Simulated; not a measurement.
# O8Cr6Y2, PBE +U: a self-consistent calculation at fixed positions

Program: an electronic-structure code (development build), plane waves with its own PAW datasets. The cell is a known structure type with other elements put in, at an estimated volume. It was generated, and needn't be a real material.

## Input

Lengths are in Å, energies in eV and positions fractional. Keys for the starting density, mixing and convergence are left out.

```yaml
crystal:
  lattice:
    - [4.78556126, 0.0, 0.0]
    - [-2.39278063, 4.14441877, 0.0]
    - [0.0, 0.0, 9.29811452]
  atoms:
    - { symbol: O, position: [0.66667, 0.33333, 0.25] }
    - { symbol: O, position: [0.33333, 0.66667, 0.75] }
    - { symbol: Cr, position: [0.0, 0.0, 0.0] }
    - { symbol: Cr, position: [0.0, 0.0, 0.5] }
    - { symbol: O, position: [0.66629, 0.0, 0.0] }
    - { symbol: O, position: [0.33371, 0.33371, 0.5] }
    - { symbol: O, position: [0.0, 0.66629, 0.0] }
    - { symbol: O, position: [0.66629, 0.0, 0.5] }
    - { symbol: O, position: [0.33371, 0.33371, 0.0] }
    - { symbol: O, position: [0.0, 0.66629, 0.5] }
    - { symbol: "Y", position: [0.33333, 0.66667, 0.25] }
    - { symbol: "Y", position: [0.66667, 0.33333, 0.75] }
    - { symbol: Cr, position: [0.33333, 0.66667, 0.57075] }
    - { symbol: Cr, position: [0.33334, 0.66667, 0.92925] }
    - { symbol: Cr, position: [0.66667, 0.33333, 0.07075] }
    - { symbol: Cr, position: [0.66667, 0.33334, 0.42925] }
kpoints:
  mp_grid: { grid: [4, 4, 2], shift: [0.0, 0.0, 0.5] }
magnetization:
  spin_polarized: true
scf:
  occupations: { method: fermi_dirac }
hamiltonian:
  pseudopotentials: { kind: paw }
  xc: pbe
  hubbard:
    projectors: all-electron-ortho-atomic
    sites: [{ species: Cr, l: d, u_eff: 1.36 }]
basis:
  ecutwfc: 420
```

## Result

- Free energy: -32482.7675 eV per cell, -2030.1730 eV per atom (its zero depends on the PAW datasets)
- Energy extrapolated to zero smearing: -32482.6196 eV per cell
- Valence electrons: 154
- k-points at the start of the run: 16 (the crystal's symmetry wasn't imposed)
- Spin: collinear
- Total spin moment of the cell: about 0.0 μB

Electrons near each atom are the smooth valence density's integral over a sphere (radii in Å: O 0.95, Cr 1.40, Y 1.40). The spheres may overlap, only waves up to 11 Å⁻¹ are summed, and the values aren't ionic charges. The spin moments are the program's own, from other spheres that don't overlap.

| Atom | Electrons | Spin moment, μB |
|---|---|---|
| O 1 | 5.95 | 0.00 |
| O 2 | 5.95 | 0.00 |
| Cr 3 | 16.91 | 0.99 |
| Cr 4 | 16.91 | -0.99 |
| O 5 | 6.16 | -0.02 |
| O 6 | 6.16 | 0.02 |
| O 7 | 6.16 | -0.02 |
| O 8 | 6.16 | 0.02 |
| O 9 | 6.16 | -0.02 |
| O 10 | 6.16 | 0.02 |
| Y 11 | 8.86 | 0.00 |
| Y 12 | 8.86 | 0.00 |
| Cr 13 | 16.41 | 1.33 |
| Cr 14 | 16.41 | -1.33 |
| Cr 15 | 16.41 | -1.33 |
| Cr 16 | 16.41 | 1.33 |

Long-wave Fourier components of the smooth valence density, as its integral over the cell times exp(-iG·r), in electrons:

| h k l | d, Å | Re | Im |
|---|---|---|---|
| 0 0 2 | 4.649 | 58.1 | 0.00 |
| 0 1 0 | 4.144 | -12.0 | 0.00 |
| 1 0 0 | 4.144 | -12.0 | 0.00 |
| 1 -1 0 | 4.144 | -12.0 | 0.00 |
| 0 1 1 | 3.785 | -13.2 | 0.00 |
| 0 1 -1 | 3.785 | 13.2 | 0.00 |
| 1 0 1 | 3.785 | 13.2 | 0.00 |
| 1 0 -1 | 3.785 | -13.2 | 0.00 |
| 1 -1 1 | 3.785 | -13.2 | 0.00 |
| 1 -1 -1 | 3.785 | 13.2 | 0.00 |
| 0 1 2 | 3.094 | 16.9 | 0.00 |
| 0 1 -2 | 3.094 | 16.9 | 0.00 |
| 1 0 2 | 3.094 | 16.9 | 0.00 |
| 1 0 -2 | 3.094 | 16.9 | 0.00 |

This state isn't known to be the ground state.
